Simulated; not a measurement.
# O6Ho2H6, PBE: a self-consistent calculation at fixed positions

Program: an electronic-structure code (development build), plane waves with its own PAW datasets. The cell is strained, with displaced atoms. It was generated, and needn't be a real material.

## Input

Lengths are in Å, energies in eV and positions fractional. Keys for the starting density, mixing and convergence are left out.

```yaml
crystal:
  lattice:
    - [6.403728, -0.007361, -0.001295]
    - [-3.208239, 5.528806, -0.006133]
    - [-0.000734, -0.004439, 3.629841]
  atoms:
    - { symbol: O, position: [0.404994, 0.313812, 0.269794] }
    - { symbol: O, position: [0.083168, 0.40168, 0.754764] }
    - { symbol: O, position: [0.677587, 0.089208, 0.244643] }
    - { symbol: O, position: [0.609327, 0.687323, 0.764747] }
    - { symbol: O, position: [0.913074, 0.587584, 0.255683] }
    - { symbol: O, position: [0.32761, 0.916162, 0.745378] }
    - { symbol: Ho, position: [0.340265, 0.671753, 0.271362] }
    - { symbol: Ho, position: [0.659449, 0.32466, 0.722781] }
    - { symbol: H, position: [0.271189, 0.129639, 0.264857] }
    - { symbol: H, position: [0.152389, 0.278781, 0.745632] }
    - { symbol: H, position: [0.856346, 0.13504, 0.254464] }
    - { symbol: H, position: [0.722087, 0.875961, 0.762791] }
    - { symbol: H, position: [0.85564, 0.715715, 0.241995] }
    - { symbol: H, position: [0.137535, 0.850615, 0.720199] }
kpoints:
  mp_grid: { grid: [3, 3, 5], shift: [0.5, 0.5, 0.5] }
magnetization:
  spin_polarized: false
scf:
  occupations: { method: fermi_dirac }
  lower_state_search: "off"
hamiltonian:
  pseudopotentials: { kind: paw }
  xc: pbe
basis:
  ecutwfc: 420
```

## Result

- Free energy: -26142.0466 eV per cell, -1867.2890 eV per atom (its zero depends on the PAW datasets)
- Energy extrapolated to zero smearing: -26141.3119 eV per cell
- Valence electrons: 84
- k-points at the start of the run: 23
- Spin: not polarised

Electrons near each atom are the smooth valence density's integral over a sphere (radii in Å: O 0.95, Ho 1.40, H 0.66). The spheres may overlap, only waves up to 11 Å⁻¹ are summed, and the values aren't ionic charges.

| Atom | Electrons |
|---|---|
| O 1 | 5.76 |
| O 2 | 5.72 |
| O 3 | 5.79 |
| O 4 | 5.75 |
| O 5 | 5.75 |
| O 6 | 5.76 |
| Ho 7 | 18.80 |
| Ho 8 | 18.85 |
| H 9 | 0.87 |
| H 10 | 0.82 |
| H 11 | 0.91 |
| H 12 | 0.88 |
| H 13 | 0.87 |
| H 14 | 0.83 |

Long-wave Fourier components of the smooth valence density, as its integral over the cell times exp(-iG·r), in electrons:

| h k l | d, Å | Re | Im |
|---|---|---|---|
| 1 -1 0 | 5.546 | -21.0 | -0.11 |
| 1 0 0 | 5.535 | -22.0 | 0.59 |
| 0 1 0 | 5.525 | -18.9 | -0.62 |
| 0 0 1 | 3.630 | -4.87 | -0.08 |
| 2 -1 0 | 3.202 | 17.9 | 0.41 |
| 1 -2 0 | 3.196 | 17.8 | -0.58 |
| 1 1 0 | 3.190 | 16.2 | 0.08 |
| 1 -1 1 | 3.038 | 16.7 | 1.64 |
| 1 0 -1 | 3.038 | 17.0 | 0.31 |
| 0 1 -1 | 3.037 | -13.3 | 0.53 |
| 1 -1 -1 | 3.036 | -12.7 | 1.27 |
| 1 0 1 | 3.033 | -12.4 | 0.61 |
| 0 1 1 | 3.030 | 17.2 | 1.66 |
| 2 -2 0 | 2.773 | -11.6 | 0.20 |

This state isn't known to be the ground state.
